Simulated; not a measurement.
# Sb2Sr2W2O, LDA with spin-orbit coupling: a self-consistent calculation at fixed positions

Program: an electronic-structure code (development build), plane waves with its own PAW datasets. The cell is a known structure type with other elements put in, at an estimated volume. It was generated, and needn't be a real material.

## Input

Lengths are in Å, energies in eV and positions fractional. Keys for the starting density, mixing and convergence are left out.

```yaml
crystal:
  lattice:
    - [0.0, 4.420585, 0.0]
    - [4.420585, 0.0, 0.0]
    - [2.210293, 2.210293, -8.81324]
  atoms:
    - { symbol: Sb, position: [0.12149, 0.12149, 0.75702] }
    - { symbol: Sb, position: [0.87851, 0.87851, 0.24298] }
    - { symbol: Sr, position: [0.3188, 0.3188, 0.3624] }
    - { symbol: Sr, position: [0.6812, 0.6812, 0.6376] }
    - { symbol: W, position: [0.5, 0.0, 0.0] }
    - { symbol: W, position: [0.0, 0.5, 0.0] }
    - { symbol: O, position: [0.5, 0.5, 0.0] }
kpoints:
  mp_grid: { grid: [4, 4, 2], shift: [0.0, 0.0, 0.0] }
magnetization:
  noncollinear: true
  spin_orbit: true
scf:
  occupations: { method: fermi_dirac }
hamiltonian:
  pseudopotentials: { kind: paw_fr }
  xc: lda
basis:
  ecutwfc: 420
```

## Result

- Free energy: -40428.0173 eV per cell, -5775.4310 eV per atom (its zero depends on the PAW datasets)
- Energy extrapolated to zero smearing: -40427.9094 eV per cell
- Valence electrons: 84
- k-points at the start of the run: 14
- Spin: spinor wavefunctions, with every site's spin moment under 0.01 μB

Electrons near each atom are the smooth valence density's integral over a sphere (radii in Å: Sb 1.40, Sr 1.40, W 1.40, O 0.95). The spheres may overlap, only waves up to 11 Å⁻¹ are summed, and the values aren't ionic charges.

| Atom | Electrons |
|---|---|
| Sb 1 | 13.21 |
| Sb 2 | 13.21 |
| Sr 3 | 8.07 |
| Sr 4 | 8.07 |
| W 5 | 12.15 |
| W 6 | 12.15 |
| O 7 | 5.62 |

Long-wave Fourier components of the smooth valence density, as its integral over the cell times exp(-iG·r), in electrons:

| h k l | d, Å | Re | Im |
|---|---|---|---|
| 0 0 1 | 8.813 | 21.2 | 0.00 |
| 0 0 2 | 4.407 | 0.28 | 0.00 |
| 0 1 0 | 4.288 | 5.88 | 0.00 |
| 0 1 1 | 4.288 | 5.88 | 0.00 |
| 1 0 0 | 4.288 | 5.88 | 0.00 |
| 1 0 1 | 4.288 | 5.88 | 0.00 |
| 0 1 2 | 3.532 | -7.43 | 0.00 |
| 1 0 2 | 3.532 | -7.43 | 0.00 |
| 0 1 -1 | 3.532 | -7.43 | 0.00 |
| 1 0 -1 | 3.532 | -7.43 | 0.00 |
| 1 -1 0 | 3.126 | 17.2 | 0.00 |
| 1 1 1 | 3.126 | 17.2 | 0.00 |
| 1 -1 1 | 2.946 | -15.0 | 0.00 |
| 1 -1 -1 | 2.946 | -15.0 | 0.00 |

This state isn't known to be the ground state.
